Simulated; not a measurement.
# Pr2O12C6H6, a composed functional +U: a self-consistent calculation at fixed positions

Program: an electronic-structure code (development build), plane waves with its own PAW datasets. The cell is a slab in vacuum. It was generated, and needn't be a real material.

## Input

Lengths are in Å, energies in eV and positions fractional. Keys for the starting density, mixing and convergence are left out.

```yaml
crystal:
  lattice:
    - [6.236615, 0.0, 0.0]
    - [-2.663553, 5.616138, 0.0]
    - [0.0, 0.0, 23.49835654]
  atoms:
    - { symbol: Pr, position: [0.048829, 0.069885, 0.38187062], spin: 2.0 }
    - { symbol: Pr, position: [0.324057, 0.321684, 0.53721373], spin: 2.0 }
    - { symbol: O, position: [0.035982, 0.442196, 0.36375133], spin: 0.0 }
    - { symbol: O, position: [0.300743, 0.69232, 0.52127907], spin: 0.0 }
    - { symbol: O, position: [0.748342, 0.745945, 0.42611614], spin: 0.0 }
    - { symbol: O, position: [0.965474, 0.968942, 0.58731636], spin: 0.0 }
    - { symbol: O, position: [0.436581, 0.02682, 0.36172743], spin: 0.0 }
    - { symbol: O, position: [0.707549, 0.298317, 0.52115555], spin: 0.0 }
    - { symbol: O, position: [0.204743, 0.964021, 0.47378866], spin: 0.0 }
    - { symbol: O, position: [0.464543, 0.209545, 0.62861312], spin: 0.0 }
    - { symbol: O, position: [0.386579, 0.403847, 0.43547628], spin: 0.0 }
    - { symbol: O, position: [0.647987, 0.649622, 0.59186776], spin: 0.0 }
    - { symbol: O, position: [0.949812, 0.206959, 0.47134906], spin: 0.0 }
    - { symbol: O, position: [0.199651, 0.471004, 0.63446707], spin: 0.0 }
    - { symbol: C, position: [0.222818, 0.759398, 0.47896402], spin: 0.0 }
    - { symbol: C, position: [0.46668, 0.00283, 0.63503481], spin: 0.0 }
    - { symbol: C, position: [0.553037, 0.563572, 0.40714246], spin: 0.0 }
    - { symbol: C, position: [0.821427, 0.824455, 0.56457202], spin: 0.0 }
    - { symbol: C, position: [0.745981, 0.211558, 0.47942407], spin: 0.0 }
    - { symbol: C, position: [0.012998, 0.472711, 0.63827258], spin: 0.0 }
    - { symbol: H, position: [0.168316, 0.638548, 0.44337156], spin: 0.0 }
    - { symbol: H, position: [0.414553, 0.896945, 0.60371186], spin: 0.0 }
    - { symbol: H, position: [0.562371, 0.56921, 0.36491372], spin: 0.0 }
    - { symbol: H, position: [0.803574, 0.81322, 0.51977223], spin: 0.0 }
    - { symbol: H, position: [0.628543, 0.146863, 0.44270722], spin: 0.0 }
    - { symbol: H, position: [0.892726, 0.423782, 0.59965851], spin: 0.0 }
kpoints:
  mp_grid: { grid: [3, 3, 1], shift: [0.0, 0.0, 0.0] }
magnetization:
  spin_polarized: true
scf:
  occupations: { method: methfessel_paxton, width: 0.0572 }
hamiltonian:
  pseudopotentials: { kind: paw }
  xc: { exchange: b88, correlation: lda }
  hubbard:
    projectors: all-electron-ortho-atomic
    sites: [{ species: Pr, l: f, u_eff: 5.74 }]
efield:
  axis: 3
  dipole_correction: true
basis:
  ecutwfc: 420
```

## Result

- Free energy: -22605.3823 eV per cell, -869.4378 eV per atom (its zero depends on the PAW datasets)
- Energy extrapolated to zero smearing: -22605.3828 eV per cell
- Valence electrons: 128
- k-points at the start of the run: 5
- Spin: collinear
- Total spin moment of the cell: about 4.0 μB

Electrons near each atom are the smooth valence density's integral over a sphere (radii in Å: Pr 1.40, O 0.95, C 1.06, H 0.66). The spheres may overlap, only waves up to 11 Å⁻¹ are summed, and the values aren't ionic charges. The spin moments are the program's own, from other spheres that don't overlap.

| Atom | Electrons | Spin moment, μB |
|---|---|---|
| Pr 1 | 10.28 | 1.91 |
| Pr 2 | 10.26 | 1.93 |
| O 3 | 5.38 | -0.80 |
| O 4 | 6.00 | 0.00 |
| O 5 | 5.89 | 0.00 |
| O 6 | 6.26 | 0.00 |
| O 7 | 5.33 | -0.90 |
| O 8 | 6.09 | 0.00 |
| O 9 | 5.92 | -0.01 |
| O 10 | 5.79 | 0.15 |
| O 11 | 5.99 | -0.01 |
| O 12 | 5.90 | 0.00 |
| O 13 | 5.98 | -0.01 |
| O 14 | 5.99 | 0.12 |
| C 15 | 5.34 | 0.00 |
| C 16 | 4.44 | 0.10 |
| C 17 | 5.30 | 0.00 |
| C 18 | 6.21 | 0.00 |
| C 19 | 5.74 | 0.00 |
| C 20 | 4.84 | 0.13 |
| H 21 | 0.91 | 0.00 |
| H 22 | 1.07 | 0.04 |
| H 23 | 1.03 | 0.00 |
| H 24 | 0.95 | 0.00 |
| H 25 | 0.89 | 0.00 |
| H 26 | 0.80 | 0.07 |

Long-wave Fourier components of the smooth valence density, as its integral over the cell times exp(-iG·r), in electrons:

| h k l | d, Å | Re | Im |
|---|---|---|---|
| 0 0 1 | 23.498 | -107 | -0.84 |
| 0 0 2 | 11.749 | 57.3 | 1.11 |
| 0 0 3 | 7.833 | -6.50 | -0.80 |
| 0 0 4 | 5.875 | -20.6 | 0.43 |
| 1 0 0 | 5.635 | 1.03 | -13.1 |
| 0 1 0 | 5.616 | 0.22 | -13.3 |
| 1 0 1 | 5.480 | -0.83 | 4.02 |
| 1 0 -1 | 5.480 | -0.10 | 16.0 |
| 0 1 1 | 5.462 | -1.06 | 4.34 |
| 0 1 -1 | 5.462 | 0.80 | 16.5 |
| 1 -1 0 | 5.262 | 13.8 | 2.70 |
| 1 -1 1 | 5.135 | -12.5 | -4.45 |
| 1 -1 -1 | 5.135 | -14.6 | 0.31 |
| 1 0 2 | 5.081 | 0.18 | 5.13 |

This state isn't known to be the ground state. An open f shell has many self-consistent states, and a run often ends in a higher one.
